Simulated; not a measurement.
# Cu2Al2S4, PBE: a self-consistent calculation at fixed positions

Program: an electronic-structure code (development build), plane waves with its own PAW datasets. The cell is strained, with displaced atoms. It was generated, and needn't be a real material.

## Input

Lengths are in Å, energies in eV and positions fractional. Keys for the starting density, mixing and convergence are left out.

```yaml
crystal:
  lattice:
    - [-0.01126, 5.220163, -0.003228]
    - [5.225992, -0.01126, 0.012563]
    - [2.595065, 2.607612, -5.118369]
  atoms:
    - { symbol: Cu, position: [0.042141, 0.046679, 0.96632] }
    - { symbol: Cu, position: [0.75275, 0.187009, 0.51618] }
    - { symbol: Al, position: [0.477076, 0.521351, 0.002438] }
    - { symbol: Al, position: [0.23668, 0.765595, 0.524771] }
    - { symbol: S, position: [0.38608, 0.437099, 0.741089] }
    - { symbol: S, position: [0.578255, 0.118456, 0.267082] }
    - { symbol: S, position: [0.852169, 0.897897, 0.736703] }
    - { symbol: S, position: [0.140234, 0.628919, 0.264277] }
kpoints:
  mp_grid: { grid: [4, 4, 4], shift: [0.0, 0.5, 0.0] }
magnetization:
  spin_polarized: true
  magnetic_field: 95.44
scf:
  occupations: { method: fermi_dirac }
hamiltonian:
  pseudopotentials: { kind: paw }
  xc: pbe
basis:
  ecutwfc: 420
```

## Result

- Free energy: -17937.8994 eV per cell, -2242.2374 eV per atom (its zero depends on the PAW datasets)
- Energy extrapolated to zero smearing: -17937.8994 eV per cell
- Valence electrons: 68
- k-points at the start of the run: 32
- Spin: collinear, with every site's spin moment under 0.01 μB

Electrons near each atom are the smooth valence density's integral over a sphere (radii in Å: Cu 1.40, Al 1.40, S 1.32). The spheres may overlap, only waves up to 11 Å⁻¹ are summed, and the values aren't ionic charges.

| Atom | Electrons |
|---|---|
| Cu 1 | 18.54 |
| Cu 2 | 19.20 |
| Al 3 | 2.83 |
| Al 4 | 2.96 |
| S 5 | 5.74 |
| S 6 | 5.63 |
| S 7 | 6.16 |
| S 8 | 5.59 |

Long-wave Fourier components of the smooth valence density, as the integral over the cell of the density times exp(-iG·r), in electrons:

| h k l | d, Å | Re | Im |
|---|---|---|---|
| 0 0 1 | 5.123 | -1.80 | 5.56 |
| 0 1 0 | 4.664 | 21.0 | -17.6 |
| 1 0 1 | 4.654 | 11.7 | -16.0 |
| 1 0 0 | 4.649 | 13.5 | 10.1 |
| 0 1 1 | 4.646 | 9.25 | 12.7 |
| 1 -1 0 | 3.701 | 1.14 | 8.43 |
| 1 1 1 | 3.685 | -0.17 | -8.34 |
| 1 -1 1 | 3.006 | 25.8 | 6.74 |
| 1 1 0 | 2.995 | 27.4 | 7.87 |
| 1 -1 -1 | 2.994 | 31.3 | -17.2 |
| 1 1 2 | 2.988 | 28.7 | -9.89 |
| 0 1 -1 | 2.865 | 5.61 | 5.67 |
| 1 0 2 | 2.860 | 18.0 | 15.9 |
| 1 0 -1 | 2.856 | 14.6 | -20.7 |

This state isn't known to be the ground state.
